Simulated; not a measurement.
# LiIrF6, PBE: a self-consistent calculation at fixed positions

Program: an electronic-structure code (development build), plane waves with its own PAW datasets. The cell is a known structure type with other elements put in, then strained and with its atoms displaced. It was generated, and needn't be a real material. It carries a charge of +1 e.

## Input

Lengths are in Å, energies in eV and positions fractional. Keys for the starting density, mixing and convergence are left out.

```yaml
crystal:
  lattice:
    - [2.622561, 4.565271, 0.000479]
    - [-2.562303, 4.530481, -0.005362]
    - [-0.014828, -3.034455, 4.700079]
  atoms:
    - { symbol: Li, position: [0.458613, 0.530869, 0.481139] }
    - { symbol: Ir, position: [0.016197, 0.984089, 0.972468] }
    - { symbol: F, position: [0.229007, 0.949052, 0.790351] }
    - { symbol: F, position: [0.693085, 0.228196, 0.789933] }
    - { symbol: F, position: [0.911307, 0.648339, 0.782319] }
    - { symbol: F, position: [0.810238, 0.090787, 0.282899] }
    - { symbol: F, position: [0.380277, 0.755848, 0.22616] }
    - { symbol: F, position: [0.153617, 0.342565, 0.256648] }
kpoints:
  mp_grid: { grid: [4, 4, 4], shift: [0.0, 0.0, 0.5] }
magnetization:
  spin_polarized: false
scf:
  occupations: { method: fermi_dirac }
  lower_state_search: "off"
hamiltonian:
  pseudopotentials: { kind: paw }
  xc: pbe
total_charge: 1
basis:
  ecutwfc: 420
```

## Result

- Free energy: -16988.7104 eV per cell, -2123.5888 eV per atom (its zero depends on the PAW datasets)
- Energy extrapolated to zero smearing: -16988.5262 eV per cell
- Valence electrons: 61
- k-points at the start of the run: 32
- Spin: not polarised

Electrons near each atom are the smooth valence density's integral over a sphere (radii in Å: Li 1.40, Ir 1.40, F 0.96). The spheres may overlap, only waves up to 11 Å⁻¹ are summed, and the values aren't ionic charges.

| Atom | Electrons |
|---|---|
| Li 1 | 2.82 |
| Ir 2 | 17.21 |
| F 3 | 6.75 |
| F 4 | 6.78 |
| F 5 | 6.70 |
| F 6 | 6.53 |
| F 7 | 6.63 |
| F 8 | 6.62 |

Long-wave Fourier components of the smooth valence density, as the integral over the cell of the density times exp(-iG·r), in electrons:

| h k l | d, Å | Re | Im |
|---|---|---|---|
| 0 0 1 | 4.698 | 14.2 | 1.29 |
| 1 1 -1 | 4.329 | 11.6 | -3.12 |
| 1 0 0 | 4.315 | 15.4 | -2.45 |
| 0 1 0 | 4.265 | 15.1 | 0.03 |
| 1 1 0 | 3.819 | 18.5 | -1.38 |
| 1 0 -1 | 3.808 | 18.6 | -6.27 |
| 0 1 -1 | 3.784 | 16.3 | -0.61 |
| 1 1 -2 | 2.787 | 8.59 | -3.76 |
| 1 0 1 | 2.783 | 4.52 | 2.59 |
| 0 1 1 | 2.766 | 7.59 | 4.62 |
| 2 1 -1 | 2.632 | -3.22 | 0.32 |
| 1 2 -1 | 2.602 | -8.23 | 0.20 |
| 1 -1 0 | 2.592 | 0.87 | 1.21 |
| 1 1 1 | 2.395 | 5.58 | -0.57 |

This state isn't known to be the ground state.
